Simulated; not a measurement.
# Ti4C2S2, r2SCAN0: a self-consistent calculation at fixed positions

Program: an electronic-structure code (development build), plane waves with its own PAW datasets. The cell is strained, with displaced atoms. It was generated, and needn't be a real material.

## Input

Lengths are in Å, energies in eV and positions fractional. Keys for the starting density, mixing and convergence are left out.

```yaml
crystal:
  lattice:
    - [1.60119, 2.885315, -0.018449]
    - [-1.614443, 2.892967, 0.000874]
    - [-0.06742, -0.035402, 11.889693]
  atoms:
    - { symbol: Ti, position: [0.281162, 0.386912, 0.086219] }
    - { symbol: Ti, position: [0.653209, 0.696431, 0.598349] }
    - { symbol: Ti, position: [0.364685, 0.348159, 0.396863] }
    - { symbol: Ti, position: [0.667918, 0.645761, 0.887599] }
    - { symbol: C, position: [0.033269, 0.987635, 0.992671] }
    - { symbol: C, position: [0.020896, 0.000351, 0.512276] }
    - { symbol: S, position: [0.665633, 0.660649, 0.256366] }
    - { symbol: S, position: [0.332793, 0.340359, 0.754306] }
kpoints:
  mp_grid: { grid: [5, 4, 1], shift: [0, 0, 0] }
magnetization:
  spin_polarized: false
scf:
  occupations: { method: fermi_dirac, width: 0.0408 }
hamiltonian:
  pseudopotentials: { kind: paw }
  xc: r2scan0
basis:
  ecutwfc: 500
```

## Result

The hybrid ran on the mesh above. Its free energy and density were then corrected to a 6×6×2 mesh, by adding the change that an r2SCAN run showed between the two meshes.

- Free energy: -12335.7315 eV per cell, -1541.9664 eV per atom (its zero depends on the PAW datasets)
- Valence electrons: 68
- k-points at the start of the run: 11
- Spin: not polarised

Electrons near each atom are the smooth valence density's integral over a sphere (radii in Å: Ti 1.40, C 1.06, S 1.32). The spheres may overlap, only waves up to 11 Å⁻¹ are summed, and the values aren't ionic charges.

| Atom | Electrons |
|---|---|
| Ti 1 | 10.96 |
| Ti 2 | 11.08 |
| Ti 3 | 10.88 |
| Ti 4 | 11.07 |
| C 5 | 3.86 |
| C 6 | 3.84 |
| S 7 | 5.51 |
| S 8 | 5.61 |

Long-wave Fourier components of the smooth valence density, as its integral over the cell times exp(-iG·r), in electrons:

| h k l | d, Å | Re | Im |
|---|---|---|---|
| 0 0 1 | 11.889 | -0.01 | 1.73 |
| 0 0 2 | 5.944 | 10.0 | 1.75 |
| 0 0 3 | 3.963 | 0.81 | 0.16 |
| 0 0 4 | 2.972 | -12.5 | -5.52 |
| 1 1 0 | 2.889 | -9.47 | 0.13 |
| 0 1 0 | 2.815 | -13.5 | 2.05 |
| 1 1 -1 | 2.811 | -10.6 | 0.79 |
| 1 0 0 | 2.804 | -10.9 | -1.04 |
| 1 1 1 | 2.804 | 9.82 | -1.43 |
| 0 1 1 | 2.744 | -11.4 | 0.81 |
| 1 0 -1 | 2.737 | 12.4 | -1.20 |
| 0 1 -1 | 2.735 | 6.26 | -1.70 |
| 1 0 1 | 2.721 | -6.38 | -2.71 |
| 1 1 -2 | 2.605 | 2.45 | -1.07 |

This state isn't known to be the ground state.
